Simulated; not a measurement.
# Hg3Ge2S8K2, PBE: a self-consistent calculation at fixed positions

Program: an electronic-structure code (development build), plane waves with its own PAW datasets. The cell matches entry 4114011 of the Crystallography Open Database, at 0.997 times its volume per atom.

## Input

Lengths are in Å, energies in eV and positions fractional. Keys for the starting density, mixing and convergence are left out.

```yaml
crystal:
  lattice:
    - [4.79203, 4.17572, 0.0]
    - [4.79203, -4.17572, 0.0]
    - [0.780375, 0.0, -9.621387]
  atoms:
    - { symbol: Hg, position: [0.63938, 0.36062, 0.5] }
    - { symbol: Hg, position: [0.15704, 0.84296, 0.5] }
    - { symbol: Hg, position: [0.47977, 0.52023, 0.0] }
    - { symbol: Ge, position: [0.10308, 0.42846, 0.27003] }
    - { symbol: Ge, position: [0.57154, 0.89692, 0.72997] }
    - { symbol: S, position: [0.226, 0.2706, 0.4598] }
    - { symbol: S, position: [0.7294, 0.774, 0.5402] }
    - { symbol: S, position: [0.248, 0.2766, 0.0777] }
    - { symbol: S, position: [0.7234, 0.752, 0.9223] }
    - { symbol: S, position: [0.7606, 0.3964, 0.2591] }
    - { symbol: S, position: [0.6036, 0.2394, 0.7409] }
    - { symbol: S, position: [0.1622, 0.7646, 0.2555] }
    - { symbol: S, position: [0.2354, 0.8378, 0.7445] }
    - { symbol: K, position: [0.6326, 0.936, 0.2286] }
    - { symbol: K, position: [0.064, 0.3674, 0.7714] }
kpoints:
  mp_grid: { grid: [3, 3, 2], shift: [0.5, 0.5, 0.0] }
magnetization:
  spin_polarized: false
scf:
  occupations: { method: fermi_dirac }
  lower_state_search: "off"
hamiltonian:
  pseudopotentials: { kind: paw }
  xc: pbe
basis:
  ecutwfc: 420
```

## Result

- Free energy: -60330.3374 eV per cell, -4022.0225 eV per atom (its zero depends on the PAW datasets)
- Energy extrapolated to zero smearing: -60330.3374 eV per cell
- Valence electrons: 154
- k-points at the start of the run: 8
- Spin: not polarised

Electrons near each atom are the smooth valence density's integral over a sphere (radii in Å: Hg 1.40, Ge 1.40, S 1.32, K 1.40). The spheres may overlap, only waves up to 11 Å⁻¹ are summed, and the values aren't ionic charges.

| Atom | Electrons |
|---|---|
| Hg 1 | 18.62 |
| Hg 2 | 18.60 |
| Hg 3 | 18.66 |
| Ge 4 | 13.45 |
| Ge 5 | 13.45 |
| S 6 | 5.36 |
| S 7 | 5.36 |
| S 8 | 5.40 |
| S 9 | 5.40 |
| S 10 | 5.40 |
| S 11 | 5.40 |
| S 12 | 5.37 |
| S 13 | 5.37 |
| K 14 | 7.83 |
| K 15 | 7.83 |

Long-wave Fourier components of the smooth valence density, as its integral over the cell times exp(-iG·r), in electrons:

| h k l | d, Å | Re | Im |
|---|---|---|---|
| 0 0 1 | 9.621 | -22.1 | 0.00 |
| 0 1 0 | 6.287 | -19.7 | 4.18 |
| 1 0 0 | 6.287 | -19.7 | -4.18 |
| 0 1 1 | 5.396 | -24.1 | 16.4 |
| 1 0 1 | 5.396 | -24.1 | -16.4 |
| 0 1 -1 | 5.139 | -6.87 | -14.9 |
| 1 0 -1 | 5.139 | -6.87 | 14.9 |
| 0 0 2 | 4.811 | 8.26 | 0.00 |
| 1 1 0 | 4.776 | 8.80 | 0.00 |
| 1 1 1 | 4.423 | -7.01 | 0.00 |
| 1 -1 0 | 4.176 | -4.42 | -0.52 |
| 1 1 -1 | 4.147 | -20.9 | 0.00 |
| 0 1 2 | 3.923 | -14.3 | -5.38 |
| 1 0 2 | 3.923 | -14.3 | 5.38 |

This state isn't known to be the ground state.
